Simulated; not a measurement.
# Te2Ag2Mg2, r2SCAN with spin-orbit coupling: a self-consistent calculation at fixed positions

Program: an electronic-structure code (development build), plane waves with its own PAW datasets. The cell is a known structure type with other elements put in, at an estimated volume. It was generated, and needn't be a real material.

## Input

Lengths are in Å, energies in eV and positions fractional. Keys for the starting density, mixing and convergence are left out.

```yaml
crystal:
  lattice:
    - [4.586065, 0.0, 0.0]
    - [0.0, 4.586065, 0.0]
    - [0.0, 0.0, 7.148596]
  atoms:
    - { symbol: Te, position: [0.25, 0.25, 0.7292] }
    - { symbol: Te, position: [0.75, 0.75, 0.2708] }
    - { symbol: Ag, position: [0.75, 0.25, 0.0] }
    - { symbol: Ag, position: [0.25, 0.75, 0.0] }
    - { symbol: Mg, position: [0.25, 0.25, 0.333] }
    - { symbol: Mg, position: [0.75, 0.75, 0.667] }
kpoints:
  mp_grid: { grid: [4, 4, 3], shift: [0.0, 0.0, 0.0] }
magnetization:
  noncollinear: true
  spin_orbit: true
scf:
  occupations: { method: fermi_dirac }
hamiltonian:
  pseudopotentials: { kind: paw_fr }
  xc: r2scan
basis:
  ecutwfc: 500
```

## Result

- Free energy: -33012.8607 eV per cell, -5502.1434 eV per atom (its zero depends on the PAW datasets)
- Energy extrapolated to zero smearing: -33012.7974 eV per cell
- Valence electrons: 90
- k-points at the start of the run: 12
- Spin: spinor wavefunctions, with every site's spin moment under 0.01 μB

Electrons near each atom are the smooth valence density's integral over a sphere (radii in Å: Te 1.40, Ag 1.40, Mg 1.40). The spheres may overlap, only waves up to 11 Å⁻¹ are summed, and the values aren't ionic charges.

| Atom | Electrons |
|---|---|
| Te 1 | 14.16 |
| Te 2 | 14.16 |
| Ag 3 | 17.97 |
| Ag 4 | 17.97 |
| Mg 5 | 8.70 |
| Mg 6 | 8.70 |

Long-wave Fourier components of the smooth valence density, as its integral over the cell times exp(-iG·r), in electrons:

| h k l | d, Å | Re | Im |
|---|---|---|---|
| 0 0 1 | 7.149 | 22.2 | 0.00 |
| 0 1 1 | 3.860 | 9.01 | 0.00 |
| 0 1 -1 | 3.860 | -9.01 | 0.00 |
| 1 0 1 | 3.860 | 9.01 | 0.00 |
| 1 0 -1 | 3.860 | -9.01 | 0.00 |
| 0 0 2 | 3.574 | -0.19 | 0.00 |
| 1 1 0 | 3.243 | -7.93 | 0.00 |
| 1 -1 0 | 3.243 | 7.93 | 0.00 |
| 1 1 1 | 2.953 | 34.4 | 0.00 |
| 1 1 -1 | 2.953 | 34.4 | 0.00 |
| 1 -1 1 | 2.953 | -34.4 | 0.00 |
| 1 -1 -1 | 2.953 | -34.4 | 0.00 |
| 0 1 2 | 2.819 | 7.12 | 0.00 |
| 0 1 -2 | 2.819 | -7.12 | 0.00 |

This state isn't known to be the ground state.
